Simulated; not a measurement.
# In2Hg2H6Li2Eu2, r2SCAN: a self-consistent calculation at fixed positions

Program: an electronic-structure code (development build), plane waves with its own PAW datasets. The cell is a stack of two films. It was generated, and needn't be a real material.

## Input

Lengths are in Å, energies in eV and positions fractional. Keys for the starting density, mixing and convergence are left out.

```yaml
crystal:
  lattice:
    - [4.377617, -0.01934, -0.012611]
    - [0.682644, -3.625756, -0.014004]
    - [-0.0417, 0.048549, 14.64861]
  atoms:
    - { symbol: In, position: [0.712156, 0.035774, 0.161236] }
    - { symbol: In, position: [0.572993, 0.590651, 0.389207] }
    - { symbol: Hg, position: [0.252067, 0.696457, 0.066592] }
    - { symbol: Hg, position: [0.126737, 0.324363, 0.271628] }
    - { symbol: H, position: [0.384142, 0.554317, 0.663635] }
    - { symbol: H, position: [0.390768, 0.532353, 0.902645] }
    - { symbol: H, position: [0.843693, 0.066347, 0.663467] }
    - { symbol: H, position: [0.89301, 0.068726, 0.904173] }
    - { symbol: H, position: [0.399609, 0.045127, 0.552938] }
    - { symbol: H, position: [0.388519, 0.056374, 0.786065] }
    - { symbol: Li, position: [0.407044, 0.064806, 0.662597] }
    - { symbol: Li, position: [0.35061, 0.051737, 0.89689] }
    - { symbol: Eu, position: [0.870797, 0.552568, 0.546138] }
    - { symbol: Eu, position: [0.880024, 0.580885, 0.789995] }
kpoints:
  mp_grid: { grid: [4, 5, 2], shift: [0.5, 0.5, 0.5] }
magnetization:
  spin_polarized: false
scf:
  occupations: { method: fermi_dirac }
  lower_state_search: standard
hamiltonian:
  pseudopotentials: { kind: paw }
  xc: r2scan
basis:
  ecutwfc: 500
```

## Result

- Free energy: -56932.7518 eV per cell, -4066.6251 eV per atom (its zero depends on the PAW datasets)
- Energy extrapolated to zero smearing: -56932.5945 eV per cell
- Valence electrons: 112
- k-points at the start of the run: 20
- Spin: not polarised

Electrons near each atom are the smooth valence density's integral over a sphere (radii in Å: In 1.40, Hg 1.40, H 0.66, Li 1.40, Eu 1.40). The spheres may overlap, only waves up to 11 Å⁻¹ are summed, and the values aren't ionic charges.

| Atom | Electrons |
|---|---|
| In 1 | 11.42 |
| In 2 | 11.50 |
| Hg 3 | 18.58 |
| Hg 4 | 18.63 |
| H 5 | 0.64 |
| H 6 | 0.63 |
| H 7 | 0.65 |
| H 8 | 0.62 |
| H 9 | 0.64 |
| H 10 | 0.67 |
| Li 11 | 3.25 |
| Li 12 | 3.02 |
| Eu 13 | 14.80 |
| Eu 14 | 14.64 |

Long-wave Fourier components of the smooth valence density, as its integral over the cell times exp(-iG·r), in electrons:

| h k l | d, Å | Re | Im |
|---|---|---|---|
| 0 0 1 | 14.648 | 1.24 | -17.2 |
| 0 0 2 | 7.324 | -9.82 | -8.48 |
| 0 0 3 | 4.883 | -9.16 | -5.72 |
| 1 0 0 | 4.298 | 12.4 | 0.20 |
| 1 0 -1 | 4.129 | 13.0 | -21.9 |
| 1 0 1 | 4.120 | -15.8 | -13.6 |
| 1 0 -2 | 3.714 | -7.83 | 0.15 |
| 1 0 2 | 3.700 | -13.3 | -5.13 |
| 0 0 4 | 3.662 | 3.09 | -27.7 |
| 0 1 0 | 3.623 | -24.9 | 10.3 |
| 0 1 -1 | 3.522 | 24.3 | 9.84 |
| 0 1 1 | 3.511 | 3.82 | 4.44 |
| 0 1 -2 | 3.256 | -8.73 | 31.2 |
| 0 1 2 | 3.239 | 3.52 | 9.02 |

This state isn't known to be the ground state.
